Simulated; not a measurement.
# Ge2SmMn2, BLYP +U with spin-orbit coupling: a self-consistent calculation at fixed positions

Program: an electronic-structure code (development build), plane waves with its own PAW datasets. The cell is a known structure type with other elements put in, at an estimated volume. It was generated, and needn't be a real material.

## Input

Lengths are in Å, energies in eV and positions fractional. Keys for the starting density, mixing and convergence are left out.

```yaml
crystal:
  lattice:
    - [0.0, 4.220263, 0.0]
    - [4.220263, 0.0, 0.0]
    - [2.110131, 2.110131, -4.92364]
  atoms:
    - { symbol: Ge, position: [0.375, 0.375, 0.25] }
    - { symbol: Ge, position: [0.625, 0.625, 0.75] }
    - { symbol: Sm, position: [0.0, 0.0, 0.0] }
    - { symbol: Mn, position: [0.75, 0.25, 0.5] }
    - { symbol: Mn, position: [0.25, 0.75, 0.5] }
kpoints:
  mp_grid: { grid: [5, 5, 4], shift: [0.0, 0.0, 0.0] }
magnetization:
  noncollinear: true
  spin_orbit: true
scf:
  occupations: { method: fermi_dirac, width: 0.0293 }
hamiltonian:
  pseudopotentials: { kind: paw_fr }
  xc: blyp
  hubbard:
    projectors: all-electron-ortho-atomic
    sites: [{ species: Sm, l: f, u_eff: 3.26 }]
basis:
  ecutwfc: 420
```

## Result

- Free energy: -24693.1303 eV per cell, -4938.6261 eV per atom (its zero depends on the PAW datasets)
- Energy extrapolated to zero smearing: -24693.1180 eV per cell
- Valence electrons: 74
- k-points at the start of the run: 33
- Spin: spinor wavefunctions, with every site's spin moment under 0.01 μB

Electrons near each atom are the smooth valence density's integral over a sphere (radii in Å: Ge 1.40, Sm 1.40, Mn 1.40). The spheres may overlap, only waves up to 11 Å⁻¹ are summed, and the values aren't ionic charges.

| Atom | Electrons |
|---|---|
| Ge 1 | 13.40 |
| Ge 2 | 13.40 |
| Sm 3 | 13.73 |
| Mn 4 | 14.71 |
| Mn 5 | 14.71 |

Eigenvalues of the Hubbard occupation matrices (spin and orbital together):

- Sm 3 4f: 0.01 0.01 0.01 0.01 0.01 0.01 0.01 0.01 0.91 0.91 0.93 0.93 0.96 0.96

Long-wave Fourier components of the smooth valence density, as its integral over the cell times exp(-iG·r), in electrons:

| h k l | d, Å | Re | Im |
|---|---|---|---|
| 0 0 1 | 4.924 | -13.7 | 0.00 |
| 0 1 0 | 3.879 | -4.84 | 0.00 |
| 0 1 1 | 3.879 | -4.84 | 0.00 |
| 1 0 0 | 3.879 | -4.84 | 0.00 |
| 1 0 1 | 3.879 | -4.84 | 0.00 |
| 1 -1 0 | 2.984 | 7.23 | 0.00 |
| 1 1 1 | 2.984 | 7.23 | 0.00 |
| 0 1 2 | 2.591 | 20.0 | 0.00 |
| 0 1 -1 | 2.591 | 20.0 | 0.00 |
| 1 0 -1 | 2.591 | 20.0 | 0.00 |
| 1 0 2 | 2.591 | 20.0 | 0.00 |
| 1 -1 -1 | 2.552 | 26.0 | 0.00 |
| 1 1 0 | 2.552 | 26.0 | 0.00 |
| 1 1 2 | 2.552 | 26.0 | 0.00 |

A later search on this cell and these settings reached a state 922 meV per atom lower, so the state above isn't the ground state. An open f shell has many self-consistent states, and a run often ends in a higher one.
